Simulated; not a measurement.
# BaSnAg2Se4, a composed functional: a self-consistent calculation at fixed positions

Program: an electronic-structure code (development build), plane waves with its own PAW datasets. The cell is a known structure type with other elements put in, at an estimated volume, with no exact symmetry. It was generated, and needn't be a real material.

## Input

Lengths are in Å, energies in eV and positions fractional. Keys for the starting density, mixing and convergence are left out.

```yaml
crystal:
  lattice:
    - [-3.66168537, 4.35768089, 3.64048709]
    - [3.86560165, -4.25231455, 3.72774324]
    - [3.64011607, 4.23337664, -3.51570395]
  atoms:
    - { symbol: Ba, position: [0.048538, 0.039881, 0.003749] }
    - { symbol: Sn, position: [0.443563, 0.011692, 0.548656] }
    - { symbol: Ag, position: [0.26819, 0.530472, 0.744335] }
    - { symbol: Ag, position: [0.775516, 0.533461, 0.2854] }
    - { symbol: Se, position: [0.518189, 0.351598, 0.51638] }
    - { symbol: Se, position: [0.880696, 0.990469, 0.504585] }
    - { symbol: Se, position: [0.571812, 0.987514, 0.835433] }
    - { symbol: Se, position: [0.139263, 0.618059, 0.173109] }
kpoints:
  mp_grid: { grid: [3, 4, 3], shift: [0.0, 0.5, 0.0] }
magnetization:
  spin_polarized: false
scf:
  occupations: { method: fermi_dirac }
  lower_state_search: "off"
hamiltonian:
  pseudopotentials: { kind: paw }
  xc: { exchange: { b88: 0.75, slater: 0.25 }, correlation: vwn5 }
basis:
  ecutwfc: 420
```

## Result

- Free energy: -49185.1081 eV per cell, -6148.1385 eV per atom (its zero depends on the PAW datasets)
- Energy extrapolated to zero smearing: -49185.1054 eV per cell
- Valence electrons: 126
- k-points at the start of the run: 18
- Spin: not polarised

Electrons near each atom are the smooth valence density's integral over a sphere (radii in Å: Ba 1.40, Sn 1.40, Ag 1.40, Se 1.40). The spheres may overlap, only waves up to 11 Å⁻¹ are summed, and the values aren't ionic charges.

| Atom | Electrons |
|---|---|
| Ba 1 | 7.35 |
| Sn 2 | 12.91 |
| Ag 3 | 17.89 |
| Ag 4 | 18.01 |
| Se 5 | 15.23 |
| Se 6 | 15.02 |
| Se 7 | 15.61 |
| Se 8 | 15.09 |

Long-wave Fourier components of the smooth valence density, as its integral over the cell times exp(-iG·r), in electrons:

| h k l | d, Å | Re | Im |
|---|---|---|---|
| 1 0 0 | 5.669 | -10.8 | 0.45 |
| 1 -1 0 | 5.665 | -12.3 | 0.71 |
| 0 0 1 | 5.630 | -23.0 | 5.12 |
| 0 1 -1 | 5.509 | -12.7 | -9.97 |
| 0 1 0 | 5.404 | -5.16 | 4.25 |
| 1 0 -1 | 5.110 | -1.01 | 13.2 |
| 1 -1 1 | 4.294 | -46.5 | 11.6 |
| 1 -1 -1 | 3.748 | 16.3 | 14.8 |
| 1 1 -1 | 3.679 | 11.3 | -4.76 |
| 1 0 1 | 3.390 | 27.4 | -34.8 |
| 1 -2 1 | 3.335 | 23.3 | -20.0 |
| 2 -1 0 | 3.328 | 34.4 | 25.2 |
| 0 1 -2 | 3.249 | 37.4 | -27.7 |
| 0 1 1 | 3.184 | 3.49 | 30.3 |

This state isn't known to be the ground state.
